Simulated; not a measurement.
# PbPd, r2SCAN: a self-consistent calculation at fixed positions

Program: an electronic-structure code (development build), plane waves with its own PAW datasets. The cell is a known structure type with other elements put in, at an estimated volume. It was generated, and needn't be a real material.

## Input

Lengths are in Å, energies in eV and positions fractional. Keys for the starting density, mixing and convergence are left out.

```yaml
crystal:
  lattice:
    - [3.567776, 0.0, 0.0]
    - [0.0, 3.567776, 0.0]
    - [0.0, 0.0, 3.567776]
  atoms:
    - { symbol: Pb, position: [0.5, 0.5, 0.5] }
    - { symbol: Pd, position: [0.0, 0.0, 0.0] }
kpoints:
  mp_grid: { grid: [5, 5, 5], shift: [0.0, 0.0, 0.0] }
magnetization:
  spin_polarized: false
scf:
  occupations: { method: fermi_dirac }
  lower_state_search: "off"
hamiltonian:
  pseudopotentials: { kind: paw }
  xc: r2scan
basis:
  ecutwfc: 500
```

## Result

- Free energy: -18906.8619 eV per cell, -9453.4310 eV per atom (its zero depends on the PAW datasets)
- Energy extrapolated to zero smearing: -18906.8435 eV per cell
- Valence electrons: 32
- k-points at the start of the run: 10
- Spin: not polarised

Electrons near each atom are the smooth valence density's integral over a sphere (radii in Å: Pb 1.40, Pd 1.40). The spheres may overlap, only waves up to 11 Å⁻¹ are summed, and the values aren't ionic charges.

| Atom | Electrons |
|---|---|
| Pb 1 | 11.95 |
| Pd 2 | 17.13 |

Long-wave Fourier components of the smooth valence density, as the integral over the cell of the density times exp(-iG·r), in electrons:

| h k l | d, Å | Re | Im |
|---|---|---|---|
| 0 0 1 | 3.568 | 4.42 | 0.00 |
| 0 1 0 | 3.568 | 4.42 | 0.00 |
| 1 0 0 | 3.568 | 4.42 | 0.00 |
| 0 1 1 | 2.523 | 16.1 | 0.00 |
| 0 1 -1 | 2.523 | 16.1 | 0.00 |
| 1 0 1 | 2.523 | 16.1 | 0.00 |
| 1 0 -1 | 2.523 | 16.1 | 0.00 |
| 1 1 0 | 2.523 | 16.1 | 0.00 |
| 1 -1 0 | 2.523 | 16.1 | 0.00 |
| 1 1 1 | 2.060 | 3.27 | 0.00 |
| 1 1 -1 | 2.060 | 3.27 | 0.00 |
| 1 -1 1 | 2.060 | 3.27 | 0.00 |
| 1 -1 -1 | 2.060 | 3.27 | 0.00 |
| 0 0 2 | 1.784 | 9.61 | 0.00 |

This state isn't known to be the ground state.
